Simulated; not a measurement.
# Th4Ag2, r2SCAN with spin-orbit coupling: a self-consistent calculation at fixed positions

Program: an electronic-structure code (development build), plane waves with its own PAW datasets. The cell is strained, with displaced atoms. It was generated, and needn't be a real material.

## Input

Lengths are in Å, energies in eV and positions fractional. Keys for the starting density, mixing and convergence are left out.

```yaml
crystal:
  lattice:
    - [0.042249, -0.011289, 5.606607]
    - [3.718382, -3.848726, 2.838075]
    - [3.766846, 3.939438, -2.783196]
  atoms:
    - { symbol: Th, position: [0.660749, 0.491019, 0.816422] }
    - { symbol: Th, position: [0.128319, 0.192269, 0.500815] }
    - { symbol: Th, position: [0.344062, 0.495785, 0.18227] }
    - { symbol: Th, position: [0.865135, 0.824549, 0.515489] }
    - { symbol: Ag, position: [0.259995, 0.000668, 0.018711] }
    - { symbol: Ag, position: [0.753141, 0.994119, 0.97034] }
kpoints:
  mp_grid: { grid: [4, 4, 4], shift: [0.5, 0.0, 0.5] }
magnetization:
  noncollinear: true
  spin_orbit: true
scf:
  occupations: { method: gaussian, width: 0.1664 }
hamiltonian:
  pseudopotentials: { kind: paw_fr }
  xc: r2scan
basis:
  ecutwfc: 500
```

## Result

- Free energy: -68046.1677 eV per cell, -11341.0279 eV per atom (its zero depends on the PAW datasets)
- Energy extrapolated to zero smearing: -68046.1198 eV per cell
- Valence electrons: 86
- k-points at the start of the run: 32
- Spin: spinor wavefunctions, with every site's spin moment under 0.01 μB

Electrons near each atom are the smooth valence density's integral over a sphere (radii in Å: Th 1.40, Ag 1.40). The spheres may overlap, only waves up to 11 Å⁻¹ are summed, and the values aren't ionic charges.

| Atom | Electrons |
|---|---|
| Th 1 | 8.56 |
| Th 2 | 8.57 |
| Th 3 | 8.54 |
| Th 4 | 8.57 |
| Ag 5 | 18.29 |
| Ag 6 | 18.31 |

Long-wave Fourier components of the smooth valence density, as the integral over the cell of the density times exp(-iG·r), in electrons:

| h k l | d, Å | Re | Im |
|---|---|---|---|
| 0 0 1 | 5.457 | 23.1 | 2.02 |
| 0 1 0 | 5.329 | 23.3 | -0.49 |
| 1 1 -1 | 4.556 | 2.19 | -0.26 |
| 1 0 0 | 4.538 | 1.22 | 0.34 |
| 1 1 0 | 4.519 | 0.90 | 0.41 |
| 1 0 -1 | 4.455 | 2.67 | -1.10 |
| 0 1 -1 | 3.888 | 20.1 | -0.69 |
| 0 1 1 | 3.741 | 19.2 | 1.77 |
| 1 0 1 | 2.963 | -16.7 | 0.27 |
| 1 1 -2 | 2.955 | -4.09 | -0.97 |
| 1 2 -1 | 2.931 | 12.9 | -0.10 |
| 1 1 1 | 2.925 | 4.59 | -0.05 |
| 1 -1 0 | 2.904 | 10.2 | 0.26 |
| 1 0 -2 | 2.894 | 17.8 | -0.39 |

This state isn't known to be the ground state.
